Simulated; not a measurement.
# SnCoS4Cu2, r2SCAN +U: a self-consistent calculation at fixed positions

Program: an electronic-structure code (development build), plane waves with its own PAW datasets. The cell is strained, with displaced atoms. It was generated, and needn't be a real material.

## Input

Lengths are in Å, energies in eV and positions fractional. Keys for the starting density, mixing and convergence are left out.

```yaml
crystal:
  lattice:
    - [-0.029376, 5.208414, -0.000516]
    - [5.32511, -0.029376, -0.011591]
    - [2.659455, 2.590035, -5.399204]
  atoms:
    - { symbol: Sn, position: [0.503859, 0.491662, 0.970047] }
    - { symbol: Co, position: [0.008933, 0.001667, 0.991357] }
    - { symbol: S, position: [0.373164, 0.355344, 0.746592] }
    - { symbol: S, position: [0.607944, 0.084918, 0.315345] }
    - { symbol: S, position: [0.871001, 0.911458, 0.698854] }
    - { symbol: S, position: [0.119174, 0.611394, 0.26561] }
    - { symbol: Cu, position: [0.804503, 0.246103, 0.476886] }
    - { symbol: Cu, position: [0.233306, 0.737913, 0.51738] }
kpoints:
  mp_grid: { grid: [4, 4, 4], shift: [0.5, 0.5, 0.0] }
magnetization:
  spin_polarized: true
scf:
  occupations: { method: methfessel_paxton, width: 0.0713 }
hamiltonian:
  pseudopotentials: { kind: paw }
  xc: r2scan
  hubbard:
    projectors: all-electron-ortho-atomic
    sites: [{ species: Cu, l: d, u_eff: 2.53 }]
basis:
  ecutwfc: 500
```

## Result

- Free energy: -28056.9925 eV per cell, -3507.1241 eV per atom (its zero depends on the PAW datasets)
- Energy extrapolated to zero smearing: -28056.9925 eV per cell
- Valence electrons: 93
- k-points at the start of the run: 32
- Spin: collinear
- Total spin moment of the cell: about 3.0 μB

Electrons near each atom are the smooth valence density's integral over a sphere (radii in Å: Sn 1.40, Co 1.39, S 1.32, Cu 1.40). The spheres may overlap, only waves up to 11 Å⁻¹ are summed, and the values aren't ionic charges. The spin moments are the program's own, from other spheres that don't overlap.

| Atom | Electrons | Spin moment, μB |
|---|---|---|
| Sn 1 | 12.44 | 0.00 |
| Co 2 | 16.32 | 2.31 |
| S 3 | 5.68 | 0.05 |
| S 4 | 5.51 | 0.07 |
| S 5 | 5.84 | 0.04 |
| S 6 | 5.60 | 0.06 |
| Cu 7 | 19.58 | 0.05 |
| Cu 8 | 18.95 | 0.06 |

Long-wave Fourier components of the smooth valence density, as the integral over the cell of the density times exp(-iG·r), in electrons:

| h k l | d, Å | Re | Im |
|---|---|---|---|
| 0 0 1 | 5.393 | -11.9 | 2.43 |
| 0 1 1 | 4.783 | 0.56 | -1.50 |
| 0 1 0 | 4.766 | 4.57 | -1.29 |
| 1 0 1 | 4.691 | 0.74 | -3.38 |
| 1 0 0 | 4.690 | 11.1 | -1.66 |
| 1 -1 0 | 3.744 | -7.66 | 5.07 |
| 1 1 1 | 3.703 | -8.54 | 2.37 |
| 1 -1 -1 | 3.080 | 48.3 | -19.6 |
| 1 -1 1 | 3.071 | 50.5 | 6.73 |
| 1 1 2 | 3.057 | 49.8 | -7.62 |
| 1 1 0 | 3.048 | 48.1 | 8.04 |
| 0 1 2 | 2.986 | 13.4 | -1.35 |
| 0 1 -1 | 2.974 | 6.36 | -0.08 |
| 1 0 2 | 2.959 | 4.17 | -3.24 |

This state isn't known to be the ground state.
